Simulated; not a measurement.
# Cr2LuGa2, PBE: a self-consistent calculation at fixed positions

Program: an electronic-structure code (development build), plane waves with its own PAW datasets. The cell is a known structure type with other elements put in, then strained and with its atoms displaced. It was generated, and needn't be a real material.

## Input

Lengths are in Å, energies in eV and positions fractional. Keys for the starting density, mixing and convergence are left out.

```yaml
crystal:
  lattice:
    - [4.062245, -0.001319, 0.007106]
    - [-2.032265, 3.513067, -0.008776]
    - [0.011299, -0.00959, 6.437583]
  atoms:
    - { symbol: Cr, position: [0.31454, 0.604763, 0.628424] }
    - { symbol: Cr, position: [0.69241, 0.354927, 0.382007] }
    - { symbol: Lu, position: [0.997609, 0.984437, 0.976552] }
    - { symbol: Ga, position: [0.374423, 0.748225, 0.28458] }
    - { symbol: Ga, position: [0.670967, 0.35484, 0.726044] }
kpoints:
  mp_grid: { grid: [5, 5, 3], shift: [0.0, 0.0, 0.0] }
magnetization:
  spin_polarized: false
scf:
  occupations: { method: fermi_dirac }
  lower_state_search: "off"
hamiltonian:
  pseudopotentials: { kind: paw }
  xc: pbe
basis:
  ecutwfc: 420
```

## Result

- Free energy: -29050.7209 eV per cell, -5810.1442 eV per atom (its zero depends on the PAW datasets)
- Energy extrapolated to zero smearing: -29050.6057 eV per cell
- Valence electrons: 79
- k-points at the start of the run: 38
- Spin: not polarised

Electrons near each atom are the smooth valence density's integral over a sphere (radii in Å: Cr 1.40, Lu 1.40, Ga 1.40). The spheres may overlap, only waves up to 11 Å⁻¹ are summed, and the values aren't ionic charges.

| Atom | Electrons |
|---|---|
| Cr 1 | 13.57 |
| Cr 2 | 13.54 |
| Lu 3 | 22.81 |
| Ga 4 | 12.57 |
| Ga 5 | 12.75 |

Long-wave Fourier components of the smooth valence density, as its integral over the cell times exp(-iG·r), in electrons:

| h k l | d, Å | Re | Im |
|---|---|---|---|
| 0 0 1 | 6.438 | -0.12 | 4.07 |
| 1 -1 0 | 3.518 | -0.31 | -2.36 |
| 1 0 0 | 3.516 | -0.76 | 2.13 |
| 0 1 0 | 3.512 | -2.13 | 2.04 |
| 0 0 2 | 3.219 | -0.04 | 6.38 |
| 1 -1 1 | 3.093 | 27.3 | 4.94 |
| 1 0 1 | 3.087 | 22.3 | 4.08 |
| 0 1 -1 | 3.087 | 20.8 | 6.87 |
| 1 0 -1 | 3.083 | 26.5 | -4.21 |
| 1 -1 -1 | 3.081 | 21.6 | -8.85 |
| 0 1 1 | 3.079 | 34.2 | -2.22 |
| 1 -1 2 | 2.380 | 31.7 | 0.46 |
| 0 1 -2 | 2.377 | 13.1 | -7.61 |
| 1 0 2 | 2.376 | 12.5 | 2.98 |

This state isn't known to be the ground state.
